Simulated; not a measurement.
# O4Zr2, revPBE with spin-orbit coupling: a self-consistent calculation at fixed positions

Program: an electronic-structure code (development build), plane waves with its own PAW datasets. The cell matches entry 1525705 of the Crystallography Open Database, at 0.967 times its volume per atom.

## Input

Lengths are in Å, energies in eV and positions fractional. Keys for the starting density, mixing and convergence are left out.

```yaml
crystal:
  lattice:
    - [3.53826627, 0.0, 0.0]
    - [0.0, 3.53826627, 0.0]
    - [0.0, 0.0, 5.10482993]
  atoms:
    - { symbol: O, position: [0.0, 0.5, 0.0484] }
    - { symbol: O, position: [0.0, 0.5, 0.5484] }
    - { symbol: O, position: [0.5, 0.0, 0.4516] }
    - { symbol: O, position: [0.5, 0.0, 0.9516] }
    - { symbol: Zr, position: [0.0, 0.0, 0.0] }
    - { symbol: Zr, position: [0.5, 0.5, 0.5] }
kpoints:
  mp_grid: { grid: [5, 5, 4], shift: [0.0, 0.0, 0.0] }
magnetization:
  noncollinear: true
  spin_orbit: true
scf:
  occupations: { method: cold, width: 0.0103 }
hamiltonian:
  pseudopotentials: { kind: paw_fr }
  xc: revpbe
basis:
  ecutwfc: 420
```

## Result

- Free energy: -10652.5781 eV per cell, -1775.4297 eV per atom (its zero depends on the PAW datasets)
- Energy extrapolated to zero smearing: -10652.5781 eV per cell
- Valence electrons: 48
- k-points at the start of the run: 18
- Spin: spinor wavefunctions, with every site's spin moment under 0.01 μB

Electrons near each atom are the smooth valence density's integral over a sphere (radii in Å: O 0.95, Zr 1.40). The spheres may overlap, only waves up to 11 Å⁻¹ are summed, and the values aren't ionic charges.

| Atom | Electrons |
|---|---|
| O 1 | 6.08 |
| O 2 | 6.08 |
| O 3 | 6.08 |
| O 4 | 6.08 |
| Zr 5 | 12.28 |
| Zr 6 | 12.28 |

Long-wave Fourier components of the smooth valence density, as its integral over the cell times exp(-iG·r), in electrons:

| h k l | d, Å | Re | Im |
|---|---|---|---|
| 0 1 1 | 2.908 | 11.5 | 0.00 |
| 0 1 -1 | 2.908 | 11.5 | 0.00 |
| 1 0 1 | 2.908 | 11.5 | 0.00 |
| 1 0 -1 | 2.908 | 11.5 | 0.00 |
| 0 0 2 | 2.552 | 23.6 | 0.00 |
| 1 1 0 | 2.502 | -6.65 | 0.00 |
| 1 -1 0 | 2.502 | -6.65 | 0.00 |
| 0 1 2 | 2.070 | 0.00 | 7.49 |
| 0 1 -2 | 2.070 | 0.00 | -7.49 |
| 1 0 2 | 2.070 | 0.00 | -7.49 |
| 1 0 -2 | 2.070 | 0.00 | 7.49 |
| 1 1 2 | 1.787 | -3.51 | 0.00 |
| 1 1 -2 | 1.787 | -3.51 | 0.00 |
| 1 -1 2 | 1.787 | -3.51 | 0.00 |

This state isn't known to be the ground state.
